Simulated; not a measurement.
# Bi2S8P2, PBE: a self-consistent calculation at fixed positions

Program: an electronic-structure code (development build), plane waves with its own PAW datasets. The cell is a known structure type with other elements put in, then strained and with its atoms displaced. It was generated, and needn't be a real material.

## Input

Lengths are in Å, energies in eV and positions fractional. Keys for the starting density, mixing and convergence are left out.

```yaml
crystal:
  lattice:
    - [5.618779, 3.845317, 0.020963]
    - [5.6802, -3.937363, 0.113784]
    - [0.133295, 0.076818, -6.527779]
  atoms:
    - { symbol: Bi, position: [0.56856, 0.41987, 0.968846] }
    - { symbol: S, position: [0.887043, 0.347266, 0.858853] }
    - { symbol: S, position: [0.646436, 0.133522, 0.192516] }
    - { symbol: S, position: [0.396073, 0.837612, 0.758246] }
    - { symbol: S, position: [0.173035, 0.621816, 0.177002] }
    - { symbol: S, position: [0.68033, 0.579922, 0.306674] }
    - { symbol: S, position: [0.40603, 0.348599, 0.707633] }
    - { symbol: Bi, position: [0.987242, 0.993692, 0.030916] }
    - { symbol: P, position: [0.530354, 0.989406, 0.834648] }
    - { symbol: P, position: [0.947287, 0.44404, 0.173841] }
    - { symbol: S, position: [0.145774, 0.126108, 0.301414] }
    - { symbol: S, position: [0.811448, 0.84507, 0.673952] }
kpoints:
  mp_grid: { grid: [3, 3, 3], shift: [0.5, 0.0, 0.5] }
magnetization:
  spin_polarized: false
scf:
  occupations: { method: fermi_dirac }
  lower_state_search: "off"
hamiltonian:
  pseudopotentials: { kind: paw }
  xc: pbe
basis:
  ecutwfc: 420
```

## Result

- Free energy: -33514.1165 eV per cell, -2792.8430 eV per atom (its zero depends on the PAW datasets)
- Energy extrapolated to zero smearing: -33514.0225 eV per cell
- Valence electrons: 88
- k-points at the start of the run: 14
- Spin: not polarised

Electrons near each atom are the smooth valence density's integral over a sphere (radii in Å: Bi 1.40, S 1.32, P 1.39). The spheres may overlap, only waves up to 11 Å⁻¹ are summed, and the values aren't ionic charges.

| Atom | Electrons |
|---|---|
| Bi 1 | 13.48 |
| S 2 | 5.72 |
| S 3 | 5.44 |
| S 4 | 5.85 |
| S 5 | 5.28 |
| S 6 | 5.54 |
| S 7 | 5.44 |
| Bi 8 | 13.00 |
| P 9 | 5.56 |
| P 10 | 5.12 |
| S 11 | 5.30 |
| S 12 | 5.32 |

Long-wave Fourier components of the smooth valence density, as its integral over the cell times exp(-iG·r), in electrons:

| h k l | d, Å | Re | Im |
|---|---|---|---|
| 0 0 1 | 6.527 | 29.0 | -0.46 |
| 0 1 0 | 6.457 | 0.35 | -7.90 |
| 1 0 0 | 6.359 | -1.27 | 10.5 |
| 1 1 0 | 5.649 | 17.3 | -0.28 |
| 0 1 -1 | 4.625 | 1.74 | -9.46 |
| 1 0 1 | 4.611 | 1.59 | -6.49 |
| 0 1 1 | 4.558 | -2.35 | -5.20 |
| 1 0 -1 | 4.501 | 3.31 | 17.6 |
| 1 1 1 | 4.290 | 18.3 | -0.91 |
| 1 1 -1 | 4.253 | 22.2 | 4.29 |
| 1 -1 0 | 3.890 | 10.2 | -6.31 |
| 1 2 0 | 3.412 | -1.21 | -2.65 |
| 1 -1 1 | 3.377 | 2.06 | -4.54 |
| 2 1 0 | 3.368 | 0.72 | -1.83 |

This state isn't known to be the ground state.
